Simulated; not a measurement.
# Si2Ni2Ta2, a composed functional: a self-consistent calculation at fixed positions

Program: an electronic-structure code (development build), plane waves with its own PAW datasets. The cell is a known structure type with other elements put in, then strained and with its atoms displaced. It was generated, and needn't be a real material.

## Input

Lengths are in Å, energies in eV and positions fractional. Keys for the starting density, mixing and convergence are left out.

```yaml
crystal:
  lattice:
    - [3.283962, 0.005438, 0.029434]
    - [0.005438, 3.183568, 0.018634]
    - [0.066095, 0.041844, 7.279089]
  atoms:
    - { symbol: Si, position: [0.967179, 0.001265, 0.988434] }
    - { symbol: Si, position: [0.494193, 0.562065, 0.011124] }
    - { symbol: Ni, position: [0.543759, 0.020402, 0.606653] }
    - { symbol: Ni, position: [0.003859, 0.47975, 0.414408] }
    - { symbol: Ta, position: [0.527033, 0.940687, 0.292328] }
    - { symbol: Ta, position: [0.045702, 0.508382, 0.751046] }
kpoints:
  mp_grid: { grid: [6, 6, 3], shift: [0.0, 0.0, 0.5] }
magnetization:
  spin_polarized: false
scf:
  occupations: { method: fermi_dirac, width: 0.0785 }
  lower_state_search: "off"
hamiltonian:
  pseudopotentials: { kind: paw }
  xc: { exchange: rpw86, correlation: lda }
basis:
  ecutwfc: 420
```

## Result

- Free energy: -33293.2294 eV per cell, -5548.8716 eV per atom (its zero depends on the PAW datasets)
- Energy extrapolated to zero smearing: -33293.1856 eV per cell
- Valence electrons: 70
- k-points at the start of the run: 56
- Spin: not polarised

Electrons near each atom are the smooth valence density's integral over a sphere (radii in Å: Si 1.40, Ni 1.38, Ta 1.40). The spheres may overlap, only waves up to 11 Å⁻¹ are summed, and the values aren't ionic charges.

| Atom | Electrons |
|---|---|
| Si 1 | 4.64 |
| Si 2 | 4.57 |
| Ni 3 | 18.26 |
| Ni 4 | 18.31 |
| Ta 5 | 11.68 |
| Ta 6 | 11.86 |

Long-wave Fourier components of the smooth valence density, as its integral over the cell times exp(-iG·r), in electrons:

| h k l | d, Å | Re | Im |
|---|---|---|---|
| 0 0 1 | 7.278 | -24.4 | 2.29 |
| 0 0 2 | 3.639 | -1.12 | 2.86 |
| 1 0 0 | 3.284 | 0.38 | 2.95 |
| 0 1 0 | 3.183 | -0.43 | -0.03 |
| 1 0 1 | 3.013 | 0.84 | -5.01 |
| 1 0 -1 | 2.973 | -0.13 | -0.33 |
| 0 1 1 | 2.929 | 1.62 | 5.85 |
| 0 1 -1 | 2.904 | -2.69 | -0.52 |
| 1 0 2 | 2.460 | 5.66 | 21.5 |
| 0 0 3 | 2.426 | 10.0 | -2.53 |
| 1 0 -2 | 2.416 | -0.55 | -18.5 |
| 0 1 2 | 2.410 | -2.95 | -22.5 |
| 0 1 -2 | 2.382 | -0.96 | 17.2 |
| 1 1 0 | 2.289 | -30.1 | 3.90 |

This state isn't known to be the ground state.
